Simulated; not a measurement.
# I4La2, revPBE: a self-consistent calculation at fixed positions

Program: an electronic-structure code (development build), plane waves with its own PAW datasets. The cell is a known structure type with other elements put in, then strained and with its atoms displaced. It was generated, and needn't be a real material.

## Input

Lengths are in Å, energies in eV and positions fractional. Keys for the starting density, mixing and convergence are left out.

```yaml
crystal:
  lattice:
    - [7.192153, -0.046928, -0.165931]
    - [-0.048974, 7.697318, -0.046328]
    - [-0.109428, -0.029276, 4.843607]
  atoms:
    - { symbol: I, position: [0.312162, 0.35125, 0.91968] }
    - { symbol: I, position: [0.70235, 0.686432, 0.922246] }
    - { symbol: I, position: [0.780746, 0.12073, 0.494688] }
    - { symbol: I, position: [0.205175, 0.814644, 0.491645] }
    - { symbol: La, position: [0.968427, 0.042714, 0.953689] }
    - { symbol: La, position: [0.509959, 0.462356, 0.459839] }
kpoints:
  mp_grid: { grid: [3, 3, 4], shift: [0.5, 0.5, 0.5] }
magnetization:
  spin_polarized: false
scf:
  occupations: { method: fermi_dirac }
  lower_state_search: "off"
hamiltonian:
  pseudopotentials: { kind: paw }
  xc: revpbe
basis:
  ecutwfc: 420
```

## Result

- Free energy: -42596.9848 eV per cell, -7099.4975 eV per atom (its zero depends on the PAW datasets)
- Energy extrapolated to zero smearing: -42596.8585 eV per cell
- Valence electrons: 90
- k-points at the start of the run: 18
- Spin: not polarised

Electrons near each atom are the smooth valence density's integral over a sphere (radii in Å: I 1.40, La 1.40). The spheres may overlap, only waves up to 11 Å⁻¹ are summed, and the values aren't ionic charges.

| Atom | Electrons |
|---|---|
| I 1 | 15.24 |
| I 2 | 15.16 |
| I 3 | 15.31 |
| I 4 | 15.12 |
| La 5 | 8.36 |
| La 6 | 8.30 |

Long-wave Fourier components of the smooth valence density, as its integral over the cell times exp(-iG·r), in electrons:

| h k l | d, Å | Re | Im |
|---|---|---|---|
| 0 1 0 | 7.696 | 2.08 | 0.95 |
| 1 0 0 | 7.186 | -3.31 | 3.08 |
| 1 -1 0 | 5.288 | 23.1 | 6.07 |
| 1 1 0 | 5.218 | 22.2 | 10.2 |
| 0 0 1 | 4.840 | -3.32 | 12.2 |
| 0 1 -1 | 4.120 | -13.7 | 1.65 |
| 1 0 -1 | 4.102 | -1.39 | 2.21 |
| 0 1 1 | 4.074 | -13.9 | -5.08 |
| 1 0 1 | 3.932 | -2.62 | -0.13 |
| 0 2 0 | 3.848 | -9.85 | -0.69 |
| 1 1 -1 | 3.624 | -33.5 | 3.34 |
| 1 -1 -1 | 3.615 | 37.1 | -8.94 |
| 2 0 0 | 3.593 | -28.4 | 1.28 |
| 1 -1 1 | 3.526 | 32.5 | 14.3 |

This state isn't known to be the ground state.
